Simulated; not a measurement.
# Fe4P2O10, PBE +U: a self-consistent calculation at fixed positions

Program: an electronic-structure code (development build), plane waves with its own PAW datasets. The cell matches entry 1545074 of the Crystallography Open Database, at 1.024 times its volume per atom.

## Input

Lengths are in Å, energies in eV and positions fractional. Keys for the starting density, mixing and convergence are left out.

```yaml
crystal:
  lattice:
    - [-2.68928161, 2.68928161, 6.27818234]
    - [2.68928161, -2.68928161, 6.27818234]
    - [2.68928161, 2.68928161, -6.27818234]
  atoms:
    - { symbol: Fe, position: [0.5, 0.5, 0.0], spin: 4.0 }
    - { symbol: Fe, position: [0.5, 0.0, 0.0], spin: -4.0 }
    - { symbol: Fe, position: [0.0, 0.5, 0.5], spin: 4.0 }
    - { symbol: Fe, position: [0.5, 0.5, 0.5], spin: -4.0 }
    - { symbol: P, position: [0.875, 0.125, 0.75] }
    - { symbol: P, position: [0.125, 0.875, 0.25] }
    - { symbol: O, position: [0.3025, 0.8075, 0.495] }
    - { symbol: O, position: [0.8075, 0.8125, 0.505] }
    - { symbol: O, position: [0.8125, 0.8075, 0.005] }
    - { symbol: O, position: [0.8075, 0.3025, 0.995] }
    - { symbol: O, position: [0.6975, 0.1925, 0.505] }
    - { symbol: O, position: [0.1925, 0.6975, 0.005] }
    - { symbol: O, position: [0.1875, 0.1925, 0.995] }
    - { symbol: O, position: [0.1925, 0.1875, 0.495] }
    - { symbol: O, position: [0.625, 0.375, 0.25] }
    - { symbol: O, position: [0.375, 0.625, 0.75] }
kpoints:
  mp_grid: { grid: [4, 4, 5], shift: [0.0, 0.0, 0.0] }
magnetization:
  spin_polarized: true
scf:
  occupations: { method: fermi_dirac, width: 0.0127 }
hamiltonian:
  pseudopotentials: { kind: paw }
  xc: pbe
  hubbard:
    projectors: all-electron-ortho-atomic
    sites: [{ species: Fe, l: d, u_eff: 2.67 }]
basis:
  ecutwfc: 420
```

## Result

- Free energy: -25105.1705 eV per cell, -1569.0732 eV per atom (its zero depends on the PAW datasets)
- Energy extrapolated to zero smearing: -25105.1700 eV per cell
- Valence electrons: 134
- k-points at the start of the run: 42
- Spin: collinear
- Total spin moment of the cell: about 0.0 μB

Electrons near each atom are the smooth valence density's integral over a sphere (radii in Å: Fe 1.40, P 1.39, O 0.95). The spheres may overlap, only waves up to 11 Å⁻¹ are summed, and the values aren't ionic charges. The spin moments are the program's own, from other spheres that don't overlap.

| Atom | Electrons | Spin moment, μB |
|---|---|---|
| Fe 1 | 15.62 | 3.69 |
| Fe 2 | 15.62 | -3.68 |
| Fe 3 | 15.62 | 3.68 |
| Fe 4 | 15.62 | -3.69 |
| P 5 | 9.13 | 0.00 |
| P 6 | 9.13 | 0.00 |
| O 7 | 5.91 | -0.07 |
| O 8 | 5.91 | 0.07 |
| O 9 | 5.91 | -0.07 |
| O 10 | 5.91 | 0.07 |
| O 11 | 5.91 | -0.07 |
| O 12 | 5.91 | 0.07 |
| O 13 | 5.91 | -0.07 |
| O 14 | 5.91 | 0.07 |
| O 15 | 5.69 | 0.00 |
| O 16 | 5.69 | 0.00 |

Long-wave Fourier components of the smooth valence density, as its integral over the cell times exp(-iG·r), in electrons:

| h k l | d, Å | Re | Im |
|---|---|---|---|
| 0 1 0 | 4.944 | -22.3 | 0.00 |
| 0 1 -1 | 4.944 | 22.3 | 0.00 |
| 1 0 0 | 4.944 | -22.3 | 0.00 |
| 1 0 -1 | 4.944 | -22.3 | 0.00 |
| 1 2 -2 | 3.303 | -35.8 | 0.00 |
| 1 2 -1 | 3.303 | -35.8 | 0.00 |
| 2 1 -2 | 3.303 | -35.8 | 0.00 |
| 2 1 -1 | 3.303 | 35.8 | 0.00 |
| 0 2 -1 | 3.253 | -13.8 | 0.00 |
| 1 1 0 | 3.253 | 13.8 | 0.00 |
| 1 1 -2 | 3.253 | -13.8 | 0.00 |
| 2 0 -1 | 3.253 | 13.8 | 0.00 |
| 2 2 -2 | 3.139 | 37.9 | 0.00 |
| 1 -1 1 | 2.689 | -10.7 | 0.00 |

This state isn't known to be the ground state.
